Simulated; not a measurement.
# Al2HgS4, PBE: a self-consistent calculation at fixed positions

Program: an electronic-structure code (development build), plane waves with its own PAW datasets. The cell is a crystal's, with a point defect. It was generated, and needn't be a real material.

## Input

Lengths are in Å, energies in eV and positions fractional. Keys for the starting density, mixing and convergence are left out.

```yaml
crystal:
  lattice:
    - [0.060501, 5.314373, 0.064036]
    - [5.383858, 0.060501, -0.074004]
    - [2.791356, 2.627578, -5.026808]
  atoms:
    - { symbol: Al, position: [0.47033, 0.507493, 0.98557] }
    - { symbol: Hg, position: [0.006265, 0.021689, 0.95449] }
    - { symbol: S, position: [0.748094, 0.265366, 0.500329] }
    - { symbol: S, position: [0.337872, 0.387681, 0.760261] }
    - { symbol: S, position: [0.628642, 0.083269, 0.314622] }
    - { symbol: S, position: [0.881287, 0.857624, 0.721] }
    - { symbol: Al, position: [0.115585, 0.587782, 0.280403] }
kpoints:
  mp_grid: { grid: [4, 4, 4], shift: [0.0, 0.5, 0.0] }
magnetization:
  spin_polarized: false
scf:
  occupations: { method: fermi_dirac }
  lower_state_search: "off"
hamiltonian:
  pseudopotentials: { kind: paw }
  xc: pbe
basis:
  ecutwfc: 420
```

## Result

- Free energy: -18493.0294 eV per cell, -2641.8613 eV per atom (its zero depends on the PAW datasets)
- Energy extrapolated to zero smearing: -18492.9656 eV per cell
- Valence electrons: 50
- k-points at the start of the run: 32
- Spin: not polarised

Electrons near each atom are the smooth valence density's integral over a sphere (radii in Å: Al 1.40, Hg 1.40, S 1.32). The spheres may overlap, only waves up to 11 Å⁻¹ are summed, and the values aren't ionic charges.

| Atom | Electrons |
|---|---|
| Al 1 | 2.41 |
| Hg 2 | 19.02 |
| S 3 | 5.61 |
| S 4 | 5.67 |
| S 5 | 5.38 |
| S 6 | 5.44 |
| Al 7 | 2.42 |

Long-wave Fourier components of the smooth valence density, as its integral over the cell times exp(-iG·r), in electrons:

| h k l | d, Å | Re | Im |
|---|---|---|---|
| 0 0 1 | 5.019 | 10.6 | 7.89 |
| 0 1 1 | 4.799 | 11.3 | 3.76 |
| 1 0 0 | 4.744 | 13.8 | 4.54 |
| 0 1 0 | 4.689 | 15.9 | -7.00 |
| 1 0 1 | 4.649 | 17.2 | -0.04 |
| 1 1 1 | 3.825 | 9.51 | 0.58 |
| 1 -1 0 | 3.737 | 14.5 | 3.02 |
| 1 -1 -1 | 3.052 | 15.9 | -10.0 |
| 1 1 2 | 3.046 | 14.5 | -3.43 |
| 1 1 0 | 3.039 | 14.1 | 6.01 |
| 1 -1 1 | 2.946 | 15.3 | 12.3 |
| 0 1 2 | 2.878 | 11.5 | 3.88 |
| 1 0 -1 | 2.863 | 9.44 | -8.94 |
| 0 1 -1 | 2.807 | 10.6 | -0.74 |

This state isn't known to be the ground state.
